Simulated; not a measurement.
# ScS2Cu, r2SCAN: a self-consistent calculation at fixed positions

Program: an electronic-structure code (development build), plane waves with its own PAW datasets. The cell is a crystal's, with a point defect. It was generated, and needn't be a real material.

## Input

Lengths are in Å, energies in eV and positions fractional. Keys for the starting density, mixing and convergence are left out.

```yaml
crystal:
  lattice:
    - [1.724474, 3.27365, 0.017968]
    - [-1.90653, 3.37876, 0.052184]
    - [-0.055889, 0.066157, 6.090182]
  atoms:
    - { symbol: Sc, position: [0.269896, 0.382162, 0.759494] }
    - { symbol: S, position: [0.668561, 0.689037, 0.238705] }
    - { symbol: Cu, position: [0.338665, 0.405421, 0.388177] }
    - { symbol: S, position: [0.935228, 0.999352, 0.995821] }
kpoints:
  mp_grid: { grid: [6, 6, 3], shift: [0.0, 0.0, 0.5] }
magnetization:
  spin_polarized: false
scf:
  occupations: { method: gaussian, width: 0.0162 }
  lower_state_search: "off"
hamiltonian:
  pseudopotentials: { kind: paw }
  xc: r2scan
basis:
  ecutwfc: 500
```

## Result

- Free energy: -10584.0482 eV per cell, -2646.0121 eV per atom (its zero depends on the PAW datasets)
- Energy extrapolated to zero smearing: -10584.0482 eV per cell
- Valence electrons: 42
- k-points at the start of the run: 56
- Spin: not polarised

Electrons near each atom are the smooth valence density's integral over a sphere (radii in Å: Sc 1.40, S 1.32, Cu 1.40). The spheres may overlap, only waves up to 11 Å⁻¹ are summed, and the values aren't ionic charges.

| Atom | Electrons |
|---|---|
| Sc 1 | 9.59 |
| S 2 | 5.43 |
| Cu 3 | 18.80 |
| S 4 | 5.47 |

Long-wave Fourier components of the smooth valence density, as the integral over the cell of the density times exp(-iG·r), in electrons:

| h k l | d, Å | Re | Im |
|---|---|---|---|
| 0 0 1 | 6.088 | -7.66 | -6.98 |
| 1 1 0 | 3.322 | -3.48 | 19.6 |
| 0 1 0 | 3.261 | -15.5 | -10.2 |
| 1 0 0 | 3.111 | -7.37 | -15.4 |
| 0 0 2 | 3.044 | -3.69 | 15.3 |
| 1 1 1 | 2.942 | 4.55 | -11.3 |
| 0 1 1 | 2.906 | 12.5 | 10.2 |
| 1 1 -1 | 2.891 | 0.14 | -8.27 |
| 0 1 -1 | 2.844 | 9.95 | 1.80 |
| 1 0 -1 | 2.776 | 7.58 | 4.54 |
| 1 0 1 | 2.764 | 7.65 | 15.0 |
| 1 1 2 | 2.268 | -8.28 | -0.79 |
| 0 1 2 | 2.255 | 10.9 | -9.40 |
| 1 1 -2 | 2.222 | 17.4 | 0.30 |

This state isn't known to be the ground state.
